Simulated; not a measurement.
# Ir4As8P4H12, a composed functional: a self-consistent calculation at fixed positions

Program: an electronic-structure code (development build), plane waves with its own PAW datasets. The cell is a stack of two films. It was generated, and needn't be a real material.

## Input

Lengths are in Å, energies in eV and positions fractional. Keys for the starting density, mixing and convergence are left out.

```yaml
crystal:
  lattice:
    - [6.152853, 0.041326, 0.039333]
    - [0.041616, 6.257614, 0.044348]
    - [0.081242, 0.09096, 12.949792]
  atoms:
    - { symbol: Ir, position: [0.230191, 0.326771, 0.120582] }
    - { symbol: Ir, position: [0.72025, 0.07512, 0.303841] }
    - { symbol: Ir, position: [0.225712, 0.573977, 0.301785] }
    - { symbol: Ir, position: [0.734418, 0.823877, 0.116747] }
    - { symbol: As, position: [0.592984, 0.189826, 0.143813] }
    - { symbol: As, position: [0.093858, 0.209696, 0.277482] }
    - { symbol: As, position: [0.857595, 0.705629, 0.280915] }
    - { symbol: As, position: [0.358257, 0.696092, 0.142583] }
    - { symbol: As, position: [0.851453, 0.459047, 0.062104] }
    - { symbol: As, position: [0.359832, 0.9464, 0.3594] }
    - { symbol: As, position: [0.608296, 0.445352, 0.356717] }
    - { symbol: As, position: [0.10433, 0.956431, 0.066692] }
    - { symbol: P, position: [0.308839, 0.851586, 0.873296] }
    - { symbol: P, position: [0.816774, 0.362707, 0.875855] }
    - { symbol: P, position: [0.814052, 0.858571, 0.6197] }
    - { symbol: P, position: [0.309237, 0.358844, 0.620923] }
    - { symbol: H, position: [0.564414, 0.61326, 0.842053] }
    - { symbol: H, position: [0.745426, 0.10691, 0.745551] }
    - { symbol: H, position: [0.557548, 0.615241, 0.65661] }
    - { symbol: H, position: [0.37731, 0.110679, 0.749362] }
    - { symbol: H, position: [0.249325, 0.106384, 0.75207] }
    - { symbol: H, position: [0.064577, 0.29757, 0.494912] }
    - { symbol: H, position: [0.883718, 0.110308, 0.748134] }
    - { symbol: H, position: [0.059199, 0.924703, 0.496906] }
    - { symbol: H, position: [0.561161, 0.610572, 0.909295] }
    - { symbol: H, position: [0.06552, 0.79013, 0.493942] }
    - { symbol: H, position: [0.568938, 0.611892, 0.589967] }
    - { symbol: H, position: [0.069074, 0.427573, 0.495641] }
kpoints:
  mp_grid: { grid: [3, 3, 2], shift: [0.5, 0.0, 0.0] }
magnetization:
  spin_polarized: false
scf:
  occupations: { method: fermi_dirac, width: 0.1114 }
  lower_state_search: "off"
hamiltonian:
  pseudopotentials: { kind: paw }
  xc: { exchange: r2scan, correlation: pbe }
basis:
  ecutwfc: 500
```

## Result

- Free energy: -89911.3886 eV per cell, -3211.1210 eV per atom (its zero depends on the PAW datasets)
- Energy extrapolated to zero smearing: -89911.1242 eV per cell
- Valence electrons: 220
- k-points at the start of the run: 10
- Spin: not polarised

Electrons near each atom are the smooth valence density's integral over a sphere (radii in Å: Ir 1.40, As 1.40, P 1.39, H 0.66). The spheres may overlap, only waves up to 11 Å⁻¹ are summed, and the values aren't ionic charges.

| Atom | Electrons |
|---|---|
| Ir 1 | 16.19 |
| Ir 2 | 16.18 |
| Ir 3 | 16.16 |
| Ir 4 | 16.15 |
| As 5 | 14.44 |
| As 6 | 14.44 |
| As 7 | 14.44 |
| As 8 | 14.43 |
| As 9 | 14.13 |
| As 10 | 14.04 |
| As 11 | 14.07 |
| As 12 | 14.05 |
| P 13 | 3.88 |
| P 14 | 3.98 |
| P 15 | 3.82 |
| P 16 | 3.83 |
| H 17 | 0.65 |
| H 18 | 0.69 |
| H 19 | 0.66 |
| H 20 | 0.73 |
| H 21 | 0.72 |
| H 22 | 0.71 |
| H 23 | 0.68 |
| H 24 | 0.69 |
| H 25 | 0.65 |
| H 26 | 0.69 |
| H 27 | 0.65 |
| H 28 | 0.72 |

Long-wave Fourier components of the smooth valence density, as its integral over the cell times exp(-iG·r), in electrons:

| h k l | d, Å | Re | Im |
|---|---|---|---|
| 0 0 1 | 12.948 | 30.7 | -120 |
| 0 0 2 | 6.474 | -39.2 | -21.0 |
| 0 1 0 | 6.257 | -0.36 | 0.49 |
| 1 0 0 | 6.152 | -0.23 | 0.44 |
| 0 1 1 | 5.665 | -0.09 | 1.36 |
| 0 1 -1 | 5.603 | -0.62 | -0.18 |
| 1 0 1 | 5.584 | 9.32 | 4.28 |
| 1 0 -1 | 5.530 | 11.5 | 0.75 |
| 0 1 2 | 4.531 | -1.79 | 2.16 |
| 1 0 2 | 4.488 | 4.67 | -5.82 |
| 0 1 -2 | 4.468 | -2.05 | 3.63 |
| 1 0 -2 | 4.432 | 6.60 | 6.13 |
| 1 1 0 | 4.416 | -2.81 | 1.65 |
| 1 -1 0 | 4.358 | 2.20 | 3.79 |

This state isn't known to be the ground state.
